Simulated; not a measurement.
# Na2O8V2Ca2, a composed functional: a self-consistent calculation at fixed positions

Program: an electronic-structure code (development build), plane waves with its own PAW datasets. The cell is strained, with displaced atoms. It was generated, and needn't be a real material.

## Input

Lengths are in Å, energies in eV and positions fractional. Keys for the starting density, mixing and convergence are left out.

```yaml
crystal:
  lattice:
    - [2.90614439, 4.58441554, -0.04895198]
    - [2.91559939, -4.59040218, -0.00158527]
    - [0.06143812, 0.03646034, -7.17645421]
  atoms:
    - { symbol: Na, position: [0.50424519, 0.5014876, 0.99956519], spin: 0.0 }
    - { symbol: Na, position: [0.49881784, 0.50082649, 0.49902021], spin: 0.0 }
    - { symbol: O, position: [0.24833391, 0.74546218, 0.43854707], spin: 0.0 }
    - { symbol: O, position: [0.74819447, 0.2436705, 0.94117135], spin: 0.0 }
    - { symbol: O, position: [0.74822217, 0.24982603, 0.55627459], spin: 0.0 }
    - { symbol: O, position: [0.25019603, 0.74836789, 0.05812487], spin: 0.0 }
    - { symbol: O, position: [0.71021677, 0.81771056, 0.75192784], spin: 0.0 }
    - { symbol: O, position: [0.29275595, 0.17683314, 0.24854984], spin: 0.0 }
    - { symbol: O, position: [0.81789919, 0.70690764, 0.24802696], spin: 0.0 }
    - { symbol: O, position: [0.18099468, 0.2888473, 0.74966186], spin: 0.0 }
    - { symbol: V, position: [0.8499714, 0.1503598, 0.74812105], spin: 2.0 }
    - { symbol: V, position: [0.15018722, 0.84877799, 0.25235429], spin: 2.0 }
    - { symbol: Ca, position: [0.17258328, 0.82552122, 0.74835997], spin: 0.0 }
    - { symbol: Ca, position: [0.82833496, 0.17189705, 0.24857431], spin: 0.0 }
kpoints:
  mp_grid: { grid: [4, 4, 3], shift: [0.0, 0.5, 0.5] }
magnetization:
  spin_polarized: true
scf:
  occupations: { method: fermi_dirac }
hamiltonian:
  pseudopotentials: { kind: paw }
  xc:
    exchange: { pbe: { weight: 1.0, kappa: 0.751, mu: 0.2704 } }
    correlation: { pbe: { weight: 1.0, beta: 0.0661 } }
basis:
  ecutwfc: 420
```

## Result

- Free energy: -17077.6779 eV per cell, -1219.8341 eV per atom (its zero depends on the PAW datasets)
- Energy extrapolated to zero smearing: -17077.6779 eV per cell
- Valence electrons: 112
- k-points at the start of the run: 24
- Spin: collinear, with every site's spin moment under 0.01 μB

Electrons near each atom are the smooth valence density's integral over a sphere (radii in Å: Na 1.40, O 0.95, V 1.40, Ca 1.40). The spheres may overlap, only waves up to 11 Å⁻¹ are summed, and the values aren't ionic charges.

| Atom | Electrons |
|---|---|
| Na 1 | 8.41 |
| Na 2 | 8.41 |
| O 3 | 5.81 |
| O 4 | 5.79 |
| O 5 | 5.77 |
| O 6 | 5.77 |
| O 7 | 5.80 |
| O 8 | 5.82 |
| O 9 | 5.80 |
| O 10 | 5.81 |
| V 11 | 16.03 |
| V 12 | 16.16 |
| Ca 13 | 8.42 |
| Ca 14 | 8.43 |

Long-wave Fourier components of the smooth valence density, as its integral over the cell times exp(-iG·r), in electrons:

| h k l | d, Å | Re | Im |
|---|---|---|---|
| 0 0 1 | 7.175 | -0.12 | -0.19 |
| 0 1 0 | 4.920 | 5.63 | 0.26 |
| 1 0 0 | 4.910 | 5.55 | 0.17 |
| 1 -1 0 | 4.587 | -4.48 | 0.03 |
| 1 0 1 | 4.091 | -12.1 | 0.46 |
| 0 1 1 | 4.075 | 12.1 | 0.17 |
| 0 1 -1 | 4.041 | -11.7 | -0.03 |
| 1 0 -1 | 4.015 | 11.6 | 0.33 |
| 1 -1 1 | 3.883 | -20.0 | 0.33 |
| 1 -1 -1 | 3.847 | 20.4 | -0.26 |
| 0 0 2 | 3.588 | -21.8 | 0.09 |
| 1 0 2 | 2.925 | -29.2 | 0.06 |
| 0 1 2 | 2.911 | -29.7 | -0.26 |
| 1 1 0 | 2.910 | 40.5 | 0.15 |

This state isn't known to be the ground state.
